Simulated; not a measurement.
# PdCoCl4, LDA: a self-consistent calculation at fixed positions

Program: an electronic-structure code (development build), plane waves with its own PAW datasets. The cell is a crystal's, with a point defect. It was generated, and needn't be a real material.

## Input

Lengths are in Å, energies in eV and positions fractional. Keys for the starting density, mixing and convergence are left out.

```yaml
crystal:
  lattice:
    - [3.775476, -0.026441, 0.004499]
    - [-0.023179, 3.326154, -0.013708]
    - [0.01299, -0.045146, 11.096412]
  atoms:
    - { symbol: Pd, position: [0.026636, 0.480902, 0.004679], spin: 1, spin_axis: [0.00117, -0.00407, 0.99999] }
    - { symbol: Co, position: [0.518409, 0.98111, 0.49753], spin: -3, spin_axis: [0.00117, -0.00407, 0.99999] }
    - { symbol: Cl, position: [0.184537, 0.011759, 0.134601] }
    - { symbol: Cl, position: [0.339513, 0.506202, 0.6344] }
    - { symbol: Cl, position: [0.66095, 0.498079, 0.37084] }
    - { symbol: Cl, position: [0.839228, 0.012099, 0.867447] }
kpoints:
  mp_grid: { grid: [5, 5, 2], shift: [0.0, 0.0, 0.5] }
magnetization:
  noncollinear: true
  spin_orbit: false
scf:
  occupations: { method: fermi_dirac }
hamiltonian:
  pseudopotentials: { kind: paw }
  xc: lda
basis:
  ecutwfc: 420
```

## Result

- Free energy: -16085.3246 eV per cell, -2680.8874 eV per atom (its zero depends on the PAW datasets)
- Energy extrapolated to zero smearing: -16085.2255 eV per cell
- Valence electrons: 63
- k-points at the start of the run: 25
- Spin: spinor wavefunctions
- Total spin moment of the cell: about (0.0, 0.0, -2.0) μB

Electrons near each atom are the smooth valence density's integral over a sphere (radii in Å: Pd 1.40, Co 1.39, Cl 1.28). The spheres may overlap, only waves up to 11 Å⁻¹ are summed, and the values aren't ionic charges. The spin moments are the program's own, under a smooth weight round each atom that overlaps its neighbours', so an atom can show some of a neighbour's spin and they needn't add up to the total.

| Atom | Electrons | Spin moment (x, y, z), μB |
|---|---|---|
| Pd 1 | 17.41 | 0.00, 0.00, 0.00 |
| Co 2 | 16.46 | 0.00, 0.01, -1.73 |
| Cl 3 | 6.26 | 0.00, 0.00, 0.00 |
| Cl 4 | 6.14 | 0.00, 0.00, -0.09 |
| Cl 5 | 6.20 | 0.00, 0.00, -0.12 |
| Cl 6 | 6.18 | 0.00, 0.00, 0.00 |

Long-wave Fourier components of the smooth valence density, as its integral over the cell times exp(-iG·r), in electrons:

| h k l | d, Å | Re | Im |
|---|---|---|---|
| 0 0 1 | 11.096 | 0.72 | -0.66 |
| 0 0 2 | 5.548 | 28.6 | -0.40 |
| 1 0 0 | 3.775 | -1.12 | -0.94 |
| 0 0 3 | 3.699 | -0.56 | -2.02 |
| 1 0 1 | 3.576 | 31.6 | -3.79 |
| 1 0 -1 | 3.571 | 32.0 | -4.11 |
| 0 1 0 | 3.326 | 0.54 | -0.44 |
| 0 1 -1 | 3.193 | -14.5 | -3.48 |
| 0 1 1 | 3.179 | -14.8 | -3.41 |
| 1 0 2 | 3.124 | -13.6 | -0.83 |
| 1 0 -2 | 3.118 | 11.4 | 0.43 |
| 0 1 -2 | 2.863 | 0.75 | -0.88 |
| 0 1 2 | 2.842 | 0.87 | 1.18 |
| 0 0 4 | 2.774 | 10.7 | 0.03 |

This state isn't known to be the ground state.
